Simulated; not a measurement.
# Eu2Cs2Se6Zn2, PBE: a self-consistent calculation at fixed positions

Program: an electronic-structure code (development build), plane waves with its own PAW datasets. The cell is a known structure type with other elements put in, then strained and with its atoms displaced. It was generated, and needn't be a real material.

## Input

Lengths are in Å, energies in eV and positions fractional. Keys for the starting density, mixing and convergence are left out.

```yaml
crystal:
  lattice:
    - [4.040825, -0.00132, 0.022773]
    - [2.022963, -7.816112, -0.001452]
    - [-0.060241, -0.017577, -10.626705]
  atoms:
    - { symbol: Eu, position: [0.013582, 0.996801, 0.993669] }
    - { symbol: Eu, position: [0.987671, 0.020028, 0.510683] }
    - { symbol: Cs, position: [0.735239, 0.518937, 0.747848] }
    - { symbol: Cs, position: [0.222753, 0.480794, 0.257785] }
    - { symbol: Se, position: [0.384501, 0.241584, 0.9462] }
    - { symbol: Se, position: [0.603483, 0.760078, 0.431295] }
    - { symbol: Se, position: [0.602222, 0.762613, 0.051234] }
    - { symbol: Se, position: [0.36199, 0.228477, 0.560646] }
    - { symbol: Se, position: [0.031079, 0.883068, 0.746676] }
    - { symbol: Se, position: [0.912789, 0.100512, 0.244029] }
    - { symbol: Zn, position: [0.448798, 0.080024, 0.750014] }
    - { symbol: Zn, position: [0.517755, 0.923785, 0.238139] }
kpoints:
  mp_grid: { grid: [5, 3, 2], shift: [0.0, 0.0, 0.5] }
magnetization:
  spin_polarized: false
scf:
  occupations: { method: fermi_dirac }
  lower_state_search: "off"
hamiltonian:
  pseudopotentials: { kind: paw }
  xc: pbe
basis:
  ecutwfc: 420
```

## Result

- Free energy: -68329.0602 eV per cell, -5694.0883 eV per atom (its zero depends on the PAW datasets)
- Energy extrapolated to zero smearing: -68328.2352 eV per cell
- Valence electrons: 172
- k-points at the start of the run: 15
- Spin: not polarised

Electrons near each atom are the smooth valence density's integral over a sphere (radii in Å: Eu 1.40, Cs 1.40, Se 1.40, Zn 1.40). The spheres may overlap, only waves up to 11 Å⁻¹ are summed, and the values aren't ionic charges.

| Atom | Electrons |
|---|---|
| Eu 1 | 14.88 |
| Eu 2 | 14.90 |
| Cs 3 | 6.71 |
| Cs 4 | 6.71 |
| Se 5 | 15.09 |
| Se 6 | 15.06 |
| Se 7 | 15.14 |
| Se 8 | 15.26 |
| Se 9 | 15.18 |
| Se 10 | 15.18 |
| Zn 11 | 11.46 |
| Zn 12 | 11.50 |

Long-wave Fourier components of the smooth valence density, as its integral over the cell times exp(-iG·r), in electrons:

| h k l | d, Å | Re | Im |
|---|---|---|---|
| 0 0 1 | 10.626 | 1.51 | 1.24 |
| 0 1 0 | 7.815 | 63.7 | -0.52 |
| 0 1 1 | 6.306 | 11.9 | 2.89 |
| 0 1 -1 | 6.286 | -10.7 | 1.43 |
| 0 0 2 | 5.313 | 7.88 | -2.14 |
| 0 1 2 | 4.401 | -2.11 | -7.07 |
| 0 1 -2 | 4.387 | 3.10 | 1.63 |
| 1 1 0 | 3.913 | -8.95 | -1.07 |
| 1 0 0 | 3.911 | -9.36 | -0.67 |
| 0 2 0 | 3.908 | -2.30 | -3.29 |
| 1 0 -1 | 3.685 | -18.3 | -3.33 |
| 1 1 -1 | 3.684 | 16.9 | 1.71 |
| 0 2 1 | 3.671 | -3.83 | 4.24 |
| 0 2 -1 | 3.664 | 3.13 | 6.50 |

This state isn't known to be the ground state.
